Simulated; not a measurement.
# Pt2Al4, PBE: a self-consistent calculation at fixed positions

Program: an electronic-structure code (development build), plane waves with its own PAW datasets. The cell is disordered. It was generated, and needn't be a real material.

## Input

Lengths are in Å, energies in eV and positions fractional. Keys for the starting density, mixing and convergence are left out.

```yaml
crystal:
  lattice:
    - [4.698917, 0.591657, -0.355109]
    - [1.352927, 5.389749, 0.399615]
    - [-0.201443, 0.354641, 4.660076]
  atoms:
    - { symbol: Pt, position: [0.776969, 0.760156, 0.904498] }
    - { symbol: Pt, position: [0.171814, 0.092327, 0.926198] }
    - { symbol: Al, position: [0.80138, 0.053572, 0.323886] }
    - { symbol: Al, position: [0.240833, 0.320417, 0.397451] }
    - { symbol: Al, position: [0.38593, 0.499512, 0.907773] }
    - { symbol: Al, position: [0.661498, 0.524879, 0.45182] }
kpoints:
  mp_grid: { grid: [4, 4, 4], shift: [0.5, 0.5, 0.0] }
magnetization:
  spin_polarized: false
scf:
  occupations: { method: fermi_dirac }
  lower_state_search: "off"
hamiltonian:
  pseudopotentials: { kind: paw }
  xc: pbe
basis:
  ecutwfc: 420
```

## Result

- Free energy: -27197.4868 eV per cell, -4532.9145 eV per atom (its zero depends on the PAW datasets)
- Energy extrapolated to zero smearing: -27197.4455 eV per cell
- Valence electrons: 48
- k-points at the start of the run: 32
- Spin: not polarised

Electrons near each atom are the smooth valence density's integral over a sphere (radii in Å: Pt 1.40, Al 1.40). The spheres may overlap, only waves up to 11 Å⁻¹ are summed, and the values aren't ionic charges.

| Atom | Electrons |
|---|---|
| Pt 1 | 16.85 |
| Pt 2 | 16.82 |
| Al 3 | 1.96 |
| Al 4 | 2.14 |
| Al 5 | 2.07 |
| Al 6 | 2.10 |

Long-wave Fourier components of the smooth valence density, as its integral over the cell times exp(-iG·r), in electrons:

| h k l | d, Å | Re | Im |
|---|---|---|---|
| 0 1 0 | 5.117 | 11.0 | 4.87 |
| 0 0 1 | 4.570 | 22.7 | 12.7 |
| 1 0 0 | 4.376 | 7.75 | 1.65 |
| 1 1 0 | 4.193 | -13.6 | -9.39 |
| 0 1 1 | 3.775 | 5.48 | 9.55 |
| 1 0 -1 | 3.464 | 8.00 | -3.78 |
| 0 1 -1 | 3.132 | 13.2 | 0.05 |
| 1 1 -1 | 3.103 | -13.2 | -0.99 |
| 1 1 1 | 3.076 | -5.81 | -13.8 |
| 1 0 1 | 2.925 | 4.51 | 2.85 |
| 1 -1 0 | 2.841 | 20.0 | -5.58 |
| 1 2 0 | 2.693 | -8.74 | -16.6 |
| 1 -1 -1 | 2.681 | 12.6 | -14.0 |
| 0 2 0 | 2.558 | -5.13 | -7.24 |

This state isn't known to be the ground state.
